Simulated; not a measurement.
# BiEr, r2SCAN: a self-consistent calculation at fixed positions

Program: an electronic-structure code (development build), plane waves with its own PAW datasets. The cell is a slab in vacuum. It was generated, and needn't be a real material.

## Input

Lengths are in Å, energies in eV and positions fractional. Keys for the starting density, mixing and convergence are left out.

```yaml
crystal:
  lattice:
    - [4.43859, 0.0, 0.0]
    - [2.265625, 3.857216, 0.0]
    - [0.0, 0.0, 14.306853]
  atoms:
    - { symbol: Bi, position: [0.305832, 0.233027, 0.176786] }
    - { symbol: Er, position: [0.602612, 0.55163, 0.064589] }
kpoints:
  mp_grid: { grid: [5, 5, 1], shift: [0.5, 0.5, 0.0] }
magnetization:
  spin_polarized: false
scf:
  occupations: { method: fermi_dirac }
  lower_state_search: standard
hamiltonian:
  pseudopotentials: { kind: paw }
  xc: r2scan
basis:
  ecutwfc: 500
```

## Result

- Free energy: -24507.2559 eV per cell, -12253.6279 eV per atom (its zero depends on the PAW datasets)
- Energy extrapolated to zero smearing: -24507.0588 eV per cell
- Valence electrons: 37
- k-points at the start of the run: 13
- Spin: not polarised

Electrons near each atom are the smooth valence density's integral over a sphere (radii in Å: Bi 1.40, Er 1.40). The spheres may overlap, only waves up to 11 Å⁻¹ are summed, and the values aren't ionic charges.

| Atom | Electrons |
|---|---|
| Bi 1 | 12.94 |
| Er 2 | 19.95 |

Long-wave Fourier components of the smooth valence density, as its integral over the cell times exp(-iG·r), in electrons:

| h k l | d, Å | Re | Im |
|---|---|---|---|
| 0 0 1 | 14.307 | 26.1 | -21.6 |
| 0 0 2 | 7.153 | 5.67 | -25.2 |
| 0 0 3 | 4.769 | -4.99 | -15.0 |
| 1 1 0 | 3.867 | -0.37 | -11.2 |
| 0 1 0 | 3.857 | -14.6 | -4.70 |
| 1 0 0 | 3.827 | -16.6 | 0.55 |
| 1 1 1 | 3.733 | 0.95 | -6.56 |
| 1 1 -1 | 3.733 | 7.42 | -16.0 |
| 0 1 1 | 3.724 | -20.3 | 5.60 |
| 0 1 -1 | 3.724 | -7.19 | -4.83 |
| 1 0 1 | 3.697 | -17.7 | 13.0 |
| 1 0 -1 | 3.697 | -9.22 | -3.27 |
| 0 0 4 | 3.577 | -3.46 | -7.23 |
| 1 1 2 | 3.402 | 3.56 | -9.64 |

This state isn't known to be the ground state.
